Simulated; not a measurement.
# BiTlO2Cl, PBE: a self-consistent calculation at fixed positions

Program: an electronic-structure code (development build), plane waves with its own PAW datasets. The cell is a crystal's, with a point defect. It was generated, and needn't be a real material.

## Input

Lengths are in Å, energies in eV and positions fractional. Keys for the starting density, mixing and convergence are left out.

```yaml
crystal:
  lattice:
    - [0.000745, 3.925034, -0.018961]
    - [4.009625, 0.000745, 0.026817]
    - [1.960604, 1.994411, -6.593004]
  atoms:
    - { symbol: Bi, position: [0.150193, 0.155889, 0.693628] }
    - { symbol: Tl, position: [0.907804, 0.898268, 0.304611] }
    - { symbol: O, position: [0.69863, 0.259561, 0.515284] }
    - { symbol: O, position: [0.272511, 0.742002, 0.498438] }
    - { symbol: Cl, position: [0.476373, 0.489032, 0.010295] }
kpoints:
  mp_grid: { grid: [5, 5, 3], shift: [0.0, 0.5, 0.0] }
magnetization:
  spin_polarized: false
scf:
  occupations: { method: fermi_dirac, width: 0.1292 }
  lower_state_search: "off"
hamiltonian:
  pseudopotentials: { kind: paw }
  xc: pbe
basis:
  ecutwfc: 420
```

## Result

- Free energy: -26054.1847 eV per cell, -5210.8369 eV per atom (its zero depends on the PAW datasets)
- Energy extrapolated to zero smearing: -26054.1153 eV per cell
- Valence electrons: 47
- k-points at the start of the run: 38
- Spin: not polarised

Electrons near each atom are the smooth valence density's integral over a sphere (radii in Å: Bi 1.40, Tl 1.40, O 0.95, Cl 1.28). The spheres may overlap, only waves up to 11 Å⁻¹ are summed, and the values aren't ionic charges.

| Atom | Electrons |
|---|---|
| Bi 1 | 12.61 |
| Tl 2 | 11.17 |
| O 3 | 5.59 |
| O 4 | 5.55 |
| Cl 5 | 6.12 |

Long-wave Fourier components of the smooth valence density, as its integral over the cell times exp(-iG·r), in electrons:

| h k l | d, Å | Re | Im |
|---|---|---|---|
| 0 0 1 | 6.596 | -13.4 | 1.47 |
| 0 1 0 | 3.850 | 7.09 | -3.23 |
| 0 1 1 | 3.822 | 4.64 | -0.43 |
| 1 0 1 | 3.772 | 4.55 | -0.60 |
| 1 0 0 | 3.752 | 5.82 | -3.90 |
| 0 0 2 | 3.298 | 0.96 | -2.15 |
| 0 1 -1 | 2.983 | -16.7 | 1.48 |
| 0 1 2 | 2.943 | -19.0 | 2.70 |
| 1 0 2 | 2.942 | -18.7 | 2.44 |
| 1 0 -1 | 2.914 | -13.4 | 1.53 |
| 1 1 1 | 2.805 | 6.87 | -3.96 |
| 1 -1 0 | 2.804 | 8.65 | -0.65 |
| 1 -1 1 | 2.596 | 5.77 | 1.26 |
| 1 1 0 | 2.584 | 10.3 | 0.50 |

This state isn't known to be the ground state.
